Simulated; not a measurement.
# GeZrF6Cu, r2SCAN: a self-consistent calculation at fixed positions

Program: an electronic-structure code (development build), plane waves with its own PAW datasets. The cell is a crystal's, with a point defect. It was generated, and needn't be a real material.

## Input

Lengths are in Å, energies in eV and positions fractional. Keys for the starting density, mixing and convergence are left out.

```yaml
crystal:
  lattice:
    - [4.855805, -0.01929, 0.02508]
    - [-0.696581, 4.820355, -0.039473]
    - [-0.649877, -0.813946, 4.652266]
  atoms:
    - { symbol: Ge, position: [0.985406, 0.018577, 0.005888] }
    - { symbol: Zr, position: [0.52009, 0.53366, 0.510691] }
    - { symbol: F, position: [0.758095, 0.72072, 0.07542] }
    - { symbol: F, position: [0.094314, 0.715522, 0.695984] }
    - { symbol: F, position: [0.745928, 0.107591, 0.757138] }
    - { symbol: F, position: [0.237094, 0.233112, 0.884183] }
    - { symbol: F, position: [0.264677, 0.956017, 0.259733] }
    - { symbol: F, position: [0.926944, 0.298504, 0.275749] }
    - { symbol: Cu, position: [0.051662, 0.991451, 0.569381] }
kpoints:
  mp_grid: { grid: [4, 4, 4], shift: [0.0, 0.5, 0.5] }
magnetization:
  spin_polarized: false
scf:
  occupations: { method: methfessel_paxton, width: 0.0177 }
  lower_state_search: "off"
hamiltonian:
  pseudopotentials: { kind: paw }
  xc: r2scan
basis:
  ecutwfc: 500
```

## Result

- Free energy: -19980.6176 eV per cell, -2220.0686 eV per atom (its zero depends on the PAW datasets)
- Energy extrapolated to zero smearing: -19980.6175 eV per cell
- Valence electrons: 87
- k-points at the start of the run: 32
- Spin: not polarised

Electrons near each atom are the smooth valence density's integral over a sphere (radii in Å: Ge 1.40, Zr 1.40, F 0.96, Cu 1.40). The spheres may overlap, only waves up to 11 Å⁻¹ are summed, and the values aren't ionic charges.

| Atom | Electrons |
|---|---|
| Ge 1 | 15.95 |
| Zr 2 | 9.78 |
| F 3 | 6.77 |
| F 4 | 6.98 |
| F 5 | 6.88 |
| F 6 | 6.92 |
| F 7 | 6.82 |
| F 8 | 6.78 |
| Cu 9 | 21.06 |

Long-wave Fourier components of the smooth valence density, as its integral over the cell times exp(-iG·r), in electrons:

| h k l | d, Å | Re | Im |
|---|---|---|---|
| 1 0 0 | 4.743 | 30.0 | -3.90 |
| 0 1 0 | 4.739 | 27.2 | -0.75 |
| 0 0 1 | 4.649 | -5.12 | 8.31 |
| 1 -1 0 | 3.682 | 29.4 | -5.40 |
| 0 1 -1 | 3.665 | 2.76 | -10.2 |
| 1 0 -1 | 3.617 | -0.67 | 1.30 |
| 1 1 0 | 3.098 | 25.9 | -9.28 |
| 1 0 1 | 3.086 | 3.67 | 11.6 |
| 0 1 1 | 3.055 | 2.47 | 2.28 |
| 1 -1 1 | 2.912 | 1.61 | 11.5 |
| 1 1 -1 | 2.889 | -0.58 | -4.71 |
| 1 -1 -1 | 2.862 | 1.60 | 0.68 |
| 2 0 0 | 2.372 | 8.71 | -7.68 |
| 0 2 0 | 2.369 | 12.8 | -6.33 |

This state isn't known to be the ground state.
